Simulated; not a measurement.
# K2BrNiO6, PBE +U: a self-consistent calculation at fixed positions

Program: an electronic-structure code (development build), plane waves with its own PAW datasets. The cell is disordered. It was generated, and needn't be a real material.

## Input

Lengths are in Å, energies in eV and positions fractional. Keys for the starting density, mixing and convergence are left out.

```yaml
crystal:
  lattice:
    - [5.034428, -0.062537, -0.277698]
    - [0.460318, 5.802796, 0.018834]
    - [0.342359, 0.65058, 4.940752]
  atoms:
    - { symbol: K, position: [0.865626, 0.717308, 0.16093], spin: 0.0 }
    - { symbol: K, position: [0.379113, 0.813944, 0.652313], spin: 0.0 }
    - { symbol: Br, position: [0.635171, 0.207567, 0.039171], spin: 0.0 }
    - { symbol: Ni, position: [0.803717, 0.295598, 0.569378], spin: 2.0 }
    - { symbol: O, position: [0.870666, 0.92896, 0.658438], spin: 0.0 }
    - { symbol: O, position: [0.401599, 0.356024, 0.697426], spin: 0.0 }
    - { symbol: O, position: [0.46461, 0.464275, 0.346294], spin: 0.0 }
    - { symbol: O, position: [0.29909, 0.006541, 0.102045], spin: 0.0 }
    - { symbol: O, position: [0.045857, 0.088222, 0.327102], spin: 0.0 }
    - { symbol: O, position: [0.199446, 0.344178, 0.194988], spin: 0.0 }
kpoints:
  mp_grid: { grid: [4, 3, 4], shift: [0.5, 0.0, 0.5] }
magnetization:
  spin_polarized: true
scf:
  occupations: { method: gaussian, width: 0.0866 }
hamiltonian:
  pseudopotentials: { kind: paw }
  xc: pbe
  hubbard:
    projectors: all-electron-ortho-atomic
    sites: [{ species: Ni, l: d, u_eff: 2.58 }]
basis:
  ecutwfc: 420
```

## Result

- Free energy: -15083.1070 eV per cell, -1508.3107 eV per atom (its zero depends on the PAW datasets)
- Energy extrapolated to zero smearing: -15083.0972 eV per cell
- Valence electrons: 79
- k-points at the start of the run: 24
- Spin: collinear
- Total spin moment of the cell: about 0.2 μB

Electrons near each atom are the smooth valence density's integral over a sphere (radii in Å: K 1.40, Br 1.40, Ni 1.38, O 0.95). The spheres may overlap, only waves up to 11 Å⁻¹ are summed, and the values aren't ionic charges. The spin moments are the program's own, from other spheres that don't overlap.

| Atom | Electrons | Spin moment, μB |
|---|---|---|
| K 1 | 7.92 | 0.00 |
| K 2 | 7.93 | 0.00 |
| Br 3 | 6.08 | -0.01 |
| Ni 4 | 17.27 | 1.20 |
| O 5 | 5.44 | 0.20 |
| O 6 | 5.41 | 0.02 |
| O 7 | 5.40 | -0.27 |
| O 8 | 5.39 | -0.21 |
| O 9 | 5.37 | -0.19 |
| O 10 | 5.35 | -0.41 |

Eigenvalues of the Hubbard occupation matrices (spin up; spin down):

- Ni 4 3d: 0.96 0.97 0.98 0.99 0.99; 0.20 0.55 0.95 0.98 0.99

Long-wave Fourier components of the smooth valence density, as its integral over the cell times exp(-iG·r), in electrons:

| h k l | d, Å | Re | Im |
|---|---|---|---|
| 0 1 0 | 5.753 | 1.68 | -17.6 |
| 1 0 0 | 5.031 | 0.86 | 7.06 |
| 0 0 1 | 4.947 | -14.1 | -2.22 |
| 0 1 1 | 4.036 | 5.48 | 11.5 |
| 1 1 0 | 3.916 | 14.3 | -3.15 |
| 1 -1 0 | 3.670 | 0.50 | -2.39 |
| 1 0 1 | 3.533 | -10.1 | -15.8 |
| 1 0 -1 | 3.522 | 4.75 | -4.54 |
| 0 1 -1 | 3.519 | 4.36 | 7.66 |
| 1 1 1 | 3.225 | -19.7 | 18.0 |
| 1 -1 -1 | 3.076 | 10.3 | 4.60 |
| 1 1 -1 | 2.936 | -18.0 | -2.65 |
| 0 2 0 | 2.876 | -11.0 | 16.6 |
| 1 -1 1 | 2.834 | 2.20 | -20.1 |

This state isn't known to be the ground state.
